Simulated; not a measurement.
# Se8Ni4, r2SCAN: a self-consistent calculation at fixed positions

Program: an electronic-structure code (development build), plane waves with its own PAW datasets. The cell is a known structure type with other elements put in, at an estimated volume. It was generated, and needn't be a real material.

## Input

Lengths are in Å, energies in eV and positions fractional. Keys for the starting density, mixing and convergence are left out.

```yaml
crystal:
  lattice:
    - [5.79186, 0.0, 0.0]
    - [0.0, 5.79186, 0.0]
    - [0.0, 0.0, 5.79186]
  atoms:
    - { symbol: Se, position: [0.3729, 0.3729, 0.3729] }
    - { symbol: Se, position: [0.1271, 0.6271, 0.8729] }
    - { symbol: Se, position: [0.8729, 0.1271, 0.6271] }
    - { symbol: Se, position: [0.6271, 0.8729, 0.1271] }
    - { symbol: Se, position: [0.6271, 0.6271, 0.6271] }
    - { symbol: Se, position: [0.8729, 0.3729, 0.1271] }
    - { symbol: Se, position: [0.1271, 0.8729, 0.3729] }
    - { symbol: Se, position: [0.3729, 0.1271, 0.8729] }
    - { symbol: Ni, position: [0.0, 0.0, 0.0] }
    - { symbol: Ni, position: [0.5, 0.0, 0.5] }
    - { symbol: Ni, position: [0.5, 0.5, 0.0] }
    - { symbol: Ni, position: [0.0, 0.5, 0.5] }
kpoints:
  mp_grid: { grid: [3, 3, 3], shift: [0.5, 0.5, 0.5] }
magnetization:
  spin_polarized: false
scf:
  occupations: { method: fermi_dirac, width: 0.0705 }
  lower_state_search: "off"
hamiltonian:
  pseudopotentials: { kind: paw }
  xc: r2scan
basis:
  ecutwfc: 500
```

## Result

- Free energy: -67209.1161 eV per cell, -5600.7597 eV per atom (its zero depends on the PAW datasets)
- Energy extrapolated to zero smearing: -67209.0986 eV per cell
- Valence electrons: 200
- k-points at the start of the run: 4
- Spin: not polarised

Electrons near each atom are the smooth valence density's integral over a sphere (radii in Å: Se 1.40, Ni 1.38). The spheres may overlap, only waves up to 11 Å⁻¹ are summed, and the values aren't ionic charges.

| Atom | Electrons |
|---|---|
| Se 1 | 15.17 |
| Se 2 | 15.17 |
| Se 3 | 15.17 |
| Se 4 | 15.17 |
| Se 5 | 15.17 |
| Se 6 | 15.17 |
| Se 7 | 15.17 |
| Se 8 | 15.17 |
| Ni 9 | 17.95 |
| Ni 10 | 17.95 |
| Ni 11 | 17.95 |
| Ni 12 | 17.95 |

Long-wave Fourier components of the smooth valence density, as its integral over the cell times exp(-iG·r), in electrons:

| h k l | d, Å | Re | Im |
|---|---|---|---|
| 1 1 1 | 3.344 | 25.8 | 0.00 |
| 1 1 -1 | 3.344 | 25.8 | 0.00 |
| 1 -1 1 | 3.344 | 25.8 | 0.00 |
| 1 -1 -1 | 3.344 | 25.8 | 0.00 |
| 0 0 2 | 2.896 | 51.3 | 0.00 |
| 0 2 0 | 2.896 | 51.3 | 0.00 |
| 2 0 0 | 2.896 | 51.3 | 0.00 |
| 0 2 1 | 2.590 | 56.0 | 0.00 |
| 0 2 -1 | 2.590 | -56.0 | 0.00 |
| 1 0 2 | 2.590 | 56.0 | 0.00 |
| 1 0 -2 | 2.590 | -56.0 | 0.00 |
| 2 1 0 | 2.590 | 56.0 | 0.00 |
| 2 -1 0 | 2.590 | -56.0 | 0.00 |
| 1 2 1 | 2.365 | -36.4 | 0.00 |

This state isn't known to be the ground state.
